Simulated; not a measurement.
# PbO6Na8, r2SCAN: a self-consistent calculation at fixed positions

Program: an electronic-structure code (development build), plane waves with its own PAW datasets. The cell is a known structure type with other elements put in, at an estimated volume. It was generated, and needn't be a real material.

## Input

Lengths are in Å, energies in eV and positions fractional. Keys for the starting density, mixing and convergence are left out.

```yaml
crystal:
  lattice:
    - [6.299702, 0.0, 0.0]
    - [-3.149851, 5.455703, 0.0]
    - [0.0, -3.637132, 5.921242]
  atoms:
    - { symbol: Pb, position: [0.0, 0.0, 0.0] }
    - { symbol: O, position: [0.3975, 0.154, 0.2505] }
    - { symbol: O, position: [0.0965, 0.494, 0.2505] }
    - { symbol: O, position: [0.7565, 0.853, 0.2505] }
    - { symbol: O, position: [0.6025, 0.846, 0.7495] }
    - { symbol: O, position: [0.9035, 0.506, 0.7495] }
    - { symbol: O, position: [0.2435, 0.147, 0.7495] }
    - { symbol: Na, position: [0.3506, 0.7012, 0.0518] }
    - { symbol: Na, position: [0.6494, 0.2988, 0.9482] }
    - { symbol: Na, position: [0.4929, 0.5958, 0.3597] }
    - { symbol: Na, position: [0.7639, 0.2568, 0.3597] }
    - { symbol: Na, position: [0.1029, 0.8668, 0.3597] }
    - { symbol: Na, position: [0.5071, 0.4042, 0.6403] }
    - { symbol: Na, position: [0.2361, 0.7432, 0.6403] }
    - { symbol: Na, position: [0.8971, 0.1332, 0.6403] }
kpoints:
  mp_grid: { grid: [4, 4, 3], shift: [0.0, 0.5, 0.0] }
magnetization:
  spin_polarized: false
scf:
  occupations: { method: gaussian, width: 0.0242 }
  lower_state_search: "off"
hamiltonian:
  pseudopotentials: { kind: paw }
  xc: r2scan
basis:
  ecutwfc: 500
```

## Result

- Free energy: -27245.0119 eV per cell, -1816.3341 eV per atom (its zero depends on the PAW datasets)
- Energy extrapolated to zero smearing: -27245.0119 eV per cell
- Valence electrons: 122
- k-points at the start of the run: 24
- Spin: not polarised

Electrons near each atom are the smooth valence density's integral over a sphere (radii in Å: Pb 1.40, O 0.95, Na 1.40). The spheres may overlap, only waves up to 11 Å⁻¹ are summed, and the values aren't ionic charges.

| Atom | Electrons |
|---|---|
| Pb 1 | 11.72 |
| O 2 | 5.60 |
| O 3 | 5.60 |
| O 4 | 5.60 |
| O 5 | 5.60 |
| O 6 | 5.60 |
| O 7 | 5.60 |
| Na 8 | 8.37 |
| Na 9 | 8.37 |
| Na 10 | 8.69 |
| Na 11 | 8.69 |
| Na 12 | 8.69 |
| Na 13 | 8.69 |
| Na 14 | 8.69 |
| Na 15 | 8.69 |

Long-wave Fourier components of the smooth valence density, as its integral over the cell times exp(-iG·r), in electrons:

| h k l | d, Å | Re | Im |
|---|---|---|---|
| 0 0 1 | 5.921 | -4.14 | 0.00 |
| 0 1 -1 | 5.215 | 0.48 | 0.00 |
| 1 0 0 | 5.215 | 0.48 | 0.00 |
| 1 -1 0 | 5.215 | 0.48 | 0.00 |
| 0 1 0 | 4.649 | 4.49 | 0.00 |
| 1 0 -1 | 4.649 | 4.49 | 0.00 |
| 1 -1 1 | 4.649 | 4.49 | 0.00 |
| 0 1 -2 | 3.444 | -0.13 | 0.00 |
| 1 0 1 | 3.444 | -0.13 | 0.00 |
| 1 -1 -1 | 3.444 | -0.13 | 0.00 |
| 1 1 -1 | 3.150 | -12.3 | 0.00 |
| 1 -2 1 | 3.150 | -12.3 | 0.00 |
| 2 -1 0 | 3.150 | -12.3 | 0.00 |
| 0 1 1 | 2.977 | 11.9 | 0.00 |

This state isn't known to be the ground state.
